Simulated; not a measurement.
# KRh2I2, r2SCAN: a self-consistent calculation at fixed positions

Program: an electronic-structure code (development build), plane waves with its own PAW datasets. The cell is a known structure type with other elements put in, at an estimated volume. It was generated, and needn't be a real material.

## Input

Lengths are in Å, energies in eV and positions fractional. Keys for the starting density, mixing and convergence are left out.

```yaml
crystal:
  lattice:
    - [0.0, 4.476293, 0.0]
    - [4.476293, 0.0, 0.0]
    - [2.238146, 2.238146, -7.483153]
  atoms:
    - { symbol: K, position: [0.0, 0.0, 0.0] }
    - { symbol: Rh, position: [0.75, 0.25, 0.5] }
    - { symbol: Rh, position: [0.25, 0.75, 0.5] }
    - { symbol: I, position: [0.36, 0.36, 0.28] }
    - { symbol: I, position: [0.64, 0.64, 0.72] }
kpoints:
  mp_grid: { grid: [4, 4, 3], shift: [0.5, 0.5, 0.0] }
magnetization:
  spin_polarized: false
scf:
  occupations: { method: fermi_dirac, width: 0.0244 }
  lower_state_search: "off"
hamiltonian:
  pseudopotentials: { kind: paw }
  xc: r2scan
basis:
  ecutwfc: 500
```

## Result

- Free energy: -29428.8811 eV per cell, -5885.7762 eV per atom (its zero depends on the PAW datasets)
- Energy extrapolated to zero smearing: -29428.8663 eV per cell
- Valence electrons: 77
- k-points at the start of the run: 16
- Spin: not polarised

Electrons near each atom are the smooth valence density's integral over a sphere (radii in Å: K 1.40, Rh 1.40, I 1.40). The spheres may overlap, only waves up to 11 Å⁻¹ are summed, and the values aren't ionic charges.

| Atom | Electrons |
|---|---|
| K 1 | 7.79 |
| Rh 2 | 16.05 |
| Rh 3 | 16.05 |
| I 4 | 15.11 |
| I 5 | 15.11 |

Long-wave Fourier components of the smooth valence density, as its integral over the cell times exp(-iG·r), in electrons:

| h k l | d, Å | Re | Im |
|---|---|---|---|
| 0 0 1 | 7.483 | -29.4 | 0.00 |
| 0 1 1 | 4.289 | -9.96 | 0.00 |
| 1 0 1 | 4.289 | -9.96 | 0.00 |
| 0 1 0 | 4.289 | -9.96 | 0.00 |
| 1 0 0 | 4.289 | -9.96 | 0.00 |
| 0 0 2 | 3.742 | 8.79 | 0.00 |
| 0 1 2 | 3.332 | 24.6 | 0.00 |
| 1 0 2 | 3.332 | 24.6 | 0.00 |
| 0 1 -1 | 3.332 | 24.6 | 0.00 |
| 1 0 -1 | 3.332 | 24.6 | 0.00 |
| 1 -1 0 | 3.165 | 3.90 | 0.00 |
| 1 1 1 | 3.165 | 3.92 | 0.00 |
| 1 -1 1 | 2.915 | 22.3 | 0.00 |
| 1 -1 -1 | 2.915 | 22.3 | 0.00 |

This state isn't known to be the ground state.
